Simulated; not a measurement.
# P8La6, a composed functional: a self-consistent calculation at fixed positions

Program: an electronic-structure code (development build), plane waves with its own PAW datasets. The cell is a known structure type with other elements put in, at an estimated volume. It was generated, and needn't be a real material.

## Input

Lengths are in Å, energies in eV and positions fractional. Keys for the starting density, mixing and convergence are left out.

```yaml
crystal:
  lattice:
    - [-4.426036, 4.426036, 4.426036]
    - [4.426036, -4.426036, 4.426036]
    - [4.426036, 4.426036, -4.426036]
  atoms:
    - { symbol: P, position: [0.166, 0.166, 0.166] }
    - { symbol: P, position: [0.834, 0.5, 0.0] }
    - { symbol: P, position: [0.5, 0.0, 0.334] }
    - { symbol: P, position: [0.0, 0.834, 0.5] }
    - { symbol: P, position: [0.334, 0.5, 0.0] }
    - { symbol: P, position: [0.666, 0.666, 0.666] }
    - { symbol: P, position: [0.0, 0.334, 0.5] }
    - { symbol: P, position: [0.5, 0.0, 0.834] }
    - { symbol: La, position: [0.25, 0.625, 0.375] }
    - { symbol: La, position: [0.375, 0.25, 0.625] }
    - { symbol: La, position: [0.75, 0.875, 0.125] }
    - { symbol: La, position: [0.125, 0.75, 0.875] }
    - { symbol: La, position: [0.625, 0.375, 0.25] }
    - { symbol: La, position: [0.875, 0.125, 0.75] }
kpoints:
  mp_grid: { grid: [3, 3, 3], shift: [0.5, 0.5, 0.5] }
magnetization:
  spin_polarized: false
scf:
  occupations: { method: fermi_dirac }
  lower_state_search: "off"
hamiltonian:
  pseudopotentials: { kind: paw }
  xc:
    exchange: { pbe: { weight: 1.0, kappa: 0.584, mu: 0.1244 } }
    correlation: lda
basis:
  ecutwfc: 420
```

## Result

- Free energy: -43317.7080 eV per cell, -3094.1220 eV per atom (its zero depends on the PAW datasets)
- Energy extrapolated to zero smearing: -43317.5042 eV per cell
- Valence electrons: 106
- k-points at the start of the run: 4
- Spin: not polarised

Electrons near each atom are the smooth valence density's integral over a sphere (radii in Å: P 1.39, La 1.40). The spheres may overlap, only waves up to 11 Å⁻¹ are summed, and the values aren't ionic charges.

| Atom | Electrons |
|---|---|
| P 1 | 4.41 |
| P 2 | 4.41 |
| P 3 | 4.41 |
| P 4 | 4.41 |
| P 5 | 4.41 |
| P 6 | 4.41 |
| P 7 | 4.41 |
| P 8 | 4.41 |
| La 9 | 8.22 |
| La 10 | 8.22 |
| La 11 | 8.22 |
| La 12 | 8.22 |
| La 13 | 8.22 |
| La 14 | 8.22 |

Long-wave Fourier components of the smooth valence density, as its integral over the cell times exp(-iG·r), in electrons:

| h k l | d, Å | Re | Im |
|---|---|---|---|
| 0 1 1 | 3.614 | 2.89 | 10.5 |
| 0 1 -2 | 3.614 | 2.89 | 10.5 |
| 0 2 -1 | 3.614 | -2.89 | 10.5 |
| 1 0 1 | 3.614 | 2.89 | 10.5 |
| 1 0 -2 | 3.614 | -2.89 | -10.5 |
| 1 1 0 | 3.614 | 2.89 | 10.5 |
| 1 1 -2 | 3.614 | -2.89 | -10.5 |
| 1 -2 0 | 3.614 | 2.89 | 10.5 |
| 1 -2 1 | 3.614 | -2.89 | -10.5 |
| 2 -1 -1 | 3.614 | -2.89 | 10.5 |
| 2 0 -1 | 3.614 | 2.89 | -10.5 |
| 2 -1 0 | 3.614 | -2.89 | 10.5 |
| 0 0 2 | 3.130 | -4.44 | 0.00 |
| 0 2 0 | 3.130 | -4.44 | 0.00 |

This state isn't known to be the ground state.
